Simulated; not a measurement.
# Li8I4F4, RPBE: a self-consistent calculation at fixed positions

Program: an electronic-structure code (development build), plane waves with its own PAW datasets. The cell is a known structure type with other elements put in, at an estimated volume. It was generated, and needn't be a real material.

## Input

Lengths are in Å, energies in eV and positions fractional. Keys for the starting density, mixing and convergence are left out.

```yaml
crystal:
  lattice:
    - [6.585129, 0.0, 0.0]
    - [0.0, 7.666958, 0.0]
    - [0.0, -9.0e-06, 7.065531]
  atoms:
    - { symbol: Li, position: [0.37857, 0.35009, 0.04479] }
    - { symbol: Li, position: [0.18766, 0.10327, 0.60473] }
    - { symbol: Li, position: [0.12143, 0.64992, 0.5448] }
    - { symbol: Li, position: [0.31234, 0.89673, 0.10473] }
    - { symbol: Li, position: [0.87857, 0.14992, 0.95521] }
    - { symbol: Li, position: [0.68766, 0.39673, 0.39527] }
    - { symbol: Li, position: [0.62143, 0.85008, 0.45521] }
    - { symbol: Li, position: [0.81234, 0.60327, 0.89527] }
    - { symbol: I, position: [0.21346, 0.62605, 0.90368] }
    - { symbol: I, position: [0.28654, 0.37395, 0.40368] }
    - { symbol: I, position: [0.71346, 0.87395, 0.09632] }
    - { symbol: I, position: [0.78654, 0.12605, 0.59632] }
    - { symbol: F, position: [0.21708, 0.12225, 0.92598] }
    - { symbol: F, position: [0.28292, 0.87775, 0.42598] }
    - { symbol: F, position: [0.71708, 0.37775, 0.07402] }
    - { symbol: F, position: [0.78292, 0.62225, 0.57403] }
kpoints:
  mp_grid: { grid: [3, 3, 3], shift: [0.5, 0.0, 0.5] }
magnetization:
  spin_polarized: false
scf:
  occupations: { method: methfessel_paxton, width: 0.1739 }
  lower_state_search: "off"
hamiltonian:
  pseudopotentials: { kind: paw }
  xc: rpbe
basis:
  ecutwfc: 420
```

## Result

- Free energy: -34992.4996 eV per cell, -2187.0312 eV per atom (its zero depends on the PAW datasets)
- Energy extrapolated to zero smearing: -34992.4996 eV per cell
- Valence electrons: 120
- k-points at the start of the run: 8
- Spin: not polarised

Electrons near each atom are the smooth valence density's integral over a sphere (radii in Å: Li 1.40, I 1.40, F 0.96). The spheres may overlap, only waves up to 11 Å⁻¹ are summed, and the values aren't ionic charges.

| Atom | Electrons |
|---|---|
| Li 1 | 2.69 |
| Li 2 | 2.64 |
| Li 3 | 2.69 |
| Li 4 | 2.64 |
| Li 5 | 2.69 |
| Li 6 | 2.64 |
| Li 7 | 2.69 |
| Li 8 | 2.64 |
| I 9 | 15.25 |
| I 10 | 15.25 |
| I 11 | 15.25 |
| I 12 | 15.25 |
| F 13 | 6.67 |
| F 14 | 6.67 |
| F 15 | 6.67 |
| F 16 | 6.67 |

Long-wave Fourier components of the smooth valence density, as its integral over the cell times exp(-iG·r), in electrons:

| h k l | d, Å | Re | Im |
|---|---|---|---|
| 0 1 -1 | 5.196 | 0.00 | 13.8 |
| 0 1 1 | 5.196 | 0.00 | 13.8 |
| 1 1 0 | 4.995 | 0.00 | 16.5 |
| 1 -1 0 | 4.995 | 0.00 | 16.5 |
| 1 0 1 | 4.817 | 0.00 | 13.4 |
| 1 0 -1 | 4.817 | 0.00 | -13.4 |
| 1 1 1 | 4.079 | -1.97 | 10.7 |
| 1 1 -1 | 4.079 | -1.97 | -10.7 |
| 1 -1 1 | 4.079 | -1.97 | -10.7 |
| 1 -1 -1 | 4.079 | -1.97 | 10.7 |
| 0 2 0 | 3.833 | -0.08 | 0.00 |
| 0 0 2 | 3.533 | 39.4 | 0.00 |
| 0 2 1 | 3.369 | 42.6 | 0.00 |
| 0 2 -1 | 3.369 | -42.6 | 0.00 |

This state isn't known to be the ground state.
